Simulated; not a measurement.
# NiS, r2SCAN with spin-orbit coupling: a self-consistent calculation at fixed positions

Program: an electronic-structure code (development build), plane waves with its own PAW datasets. The cell is a known structure type with other elements put in, at an estimated volume. It was generated, and needn't be a real material.

## Input

Lengths are in Å, energies in eV and positions fractional. Keys for the starting density, mixing and convergence are left out.

```yaml
crystal:
  lattice:
    - [3.336727, 0.0, 0.0]
    - [0.0, 3.336727, 0.0]
    - [0.0, 0.0, 5.78366]
  atoms:
    - { symbol: Ni, position: [0.0, 0.0, 0.0], spin: 2, spin_axis: [0.0, 0.0, 1.0] }
    - { symbol: S, position: [0.5, 0.5, 0.5] }
kpoints:
  mp_grid: { grid: [5, 5, 3], shift: [0.0, 0.0, 0.0] }
magnetization:
  noncollinear: true
  spin_orbit: true
scf:
  occupations: { method: fermi_dirac }
hamiltonian:
  pseudopotentials: { kind: paw_fr }
  xc: r2scan
basis:
  ecutwfc: 500
```

## Result

- Free energy: -6744.5879 eV per cell, -3372.2939 eV per atom (its zero depends on the PAW datasets)
- Energy extrapolated to zero smearing: -6744.5502 eV per cell
- Valence electrons: 24
- k-points at the start of the run: 12
- Spin: spinor wavefunctions
- Total spin moment of the cell: about (0.0, 0.0, 0.8) μB

Electrons near each atom are the smooth valence density's integral over a sphere (radii in Å: Ni 1.38, S 1.32). The spheres may overlap, only waves up to 11 Å⁻¹ are summed, and the values aren't ionic charges. The spin moments are the program's own, under a smooth weight round each atom that overlaps its neighbours', so an atom can show some of a neighbour's spin and they needn't add up to the total.

| Atom | Electrons | Spin moment (x, y, z), μB |
|---|---|---|
| Ni 1 | 16.58 | 0.00, 0.00, 1.15 |
| S 2 | 4.81 | 0.00, 0.00, -0.26 |

Long-wave Fourier components of the smooth valence density, as its integral over the cell times exp(-iG·r), in electrons:

| h k l | d, Å | Re | Im |
|---|---|---|---|
| 0 0 1 | 5.784 | 11.5 | 0.00 |
| 0 1 0 | 3.337 | 11.0 | 0.00 |
| 1 0 0 | 3.337 | 11.0 | 0.00 |
| 0 0 2 | 2.892 | 15.6 | 0.00 |
| 0 1 1 | 2.890 | 15.6 | 0.00 |
| 0 1 -1 | 2.890 | 15.6 | 0.00 |
| 1 0 1 | 2.890 | 15.6 | 0.00 |
| 1 0 -1 | 2.890 | 15.6 | 0.00 |
| 1 1 0 | 2.359 | 13.3 | 0.00 |
| 1 -1 0 | 2.359 | 13.3 | 0.00 |
| 0 1 2 | 2.185 | 10.4 | 0.00 |
| 0 1 -2 | 2.185 | 10.4 | 0.00 |
| 1 0 2 | 2.185 | 10.4 | 0.00 |
| 1 0 -2 | 2.185 | 10.4 | 0.00 |

This state isn't known to be the ground state.
